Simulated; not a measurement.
# I2Te2, a composed functional: a self-consistent calculation at fixed positions

Program: an electronic-structure code (development build), plane waves with its own PAW datasets. The cell is a known structure type with other elements put in, at an estimated volume. It was generated, and needn't be a real material.

## Input

Lengths are in Å, energies in eV and positions fractional. Keys for the starting density, mixing and convergence are left out.

```yaml
crystal:
  lattice:
    - [2.34264, 4.057568, 0.0]
    - [-2.34264, 4.057568, 0.0]
    - [0.0, 0.0, 7.281081]
  atoms:
    - { symbol: I, position: [0.0, 0.0, 0.0] }
    - { symbol: I, position: [0.0, 0.0, 0.5] }
    - { symbol: Te, position: [0.33333, 0.33334, 0.25] }
    - { symbol: Te, position: [0.66666, 0.66667, 0.75] }
kpoints:
  mp_grid: { grid: [3, 3, 2], shift: [0, 0, 0] }
magnetization:
  spin_polarized: false
scf:
  occupations: { method: fermi_dirac }
hamiltonian:
  pseudopotentials: { kind: paw }
  xc:
    exchange: pbe
    correlation: pbe
    exx: { coeff: 0.258, omega: 0.242 }
basis:
  ecutwfc: 420
```

## Result

The hybrid ran on the mesh above. Its free energy and density were then corrected to a 5×5×3 mesh, by adding the change that a PBE run showed between the two meshes.

- Free energy: -29001.6743 eV per cell, -7250.4186 eV per atom (its zero depends on the PAW datasets)
- Valence electrons: 66
- k-points at the start of the run: 6
- Spin: not polarised

Electrons near each atom are the smooth valence density's integral over a sphere (radii in Å: I 1.40, Te 1.40). The spheres may overlap, only waves up to 11 Å⁻¹ are summed, and the values aren't ionic charges.

| Atom | Electrons |
|---|---|
| I 1 | 14.94 |
| I 2 | 14.94 |
| Te 3 | 13.88 |
| Te 4 | 13.88 |

Long-wave Fourier components of the smooth valence density, as its integral over the cell times exp(-iG·r), in electrons:

| h k l | d, Å | Re | Im |
|---|---|---|---|
| 0 1 0 | 4.058 | 13.3 | 0.00 |
| 1 0 0 | 4.058 | 13.3 | 0.00 |
| 1 1 0 | 4.058 | 13.3 | 0.00 |
| 0 0 2 | 3.640 | 1.58 | 0.00 |
| 0 1 1 | 3.544 | -18.4 | 0.00 |
| 0 1 -1 | 3.544 | 18.4 | 0.00 |
| 1 0 1 | 3.544 | -18.4 | 0.00 |
| 1 0 -1 | 3.544 | 18.4 | 0.00 |
| 1 1 1 | 3.544 | 18.4 | 0.00 |
| 1 1 -1 | 3.544 | -18.4 | 0.00 |
| 0 1 2 | 2.710 | 26.8 | 0.00 |
| 0 1 -2 | 2.710 | 26.8 | 0.00 |
| 1 0 2 | 2.710 | 26.8 | 0.00 |
| 1 0 -2 | 2.710 | 26.8 | 0.00 |

This state isn't known to be the ground state.
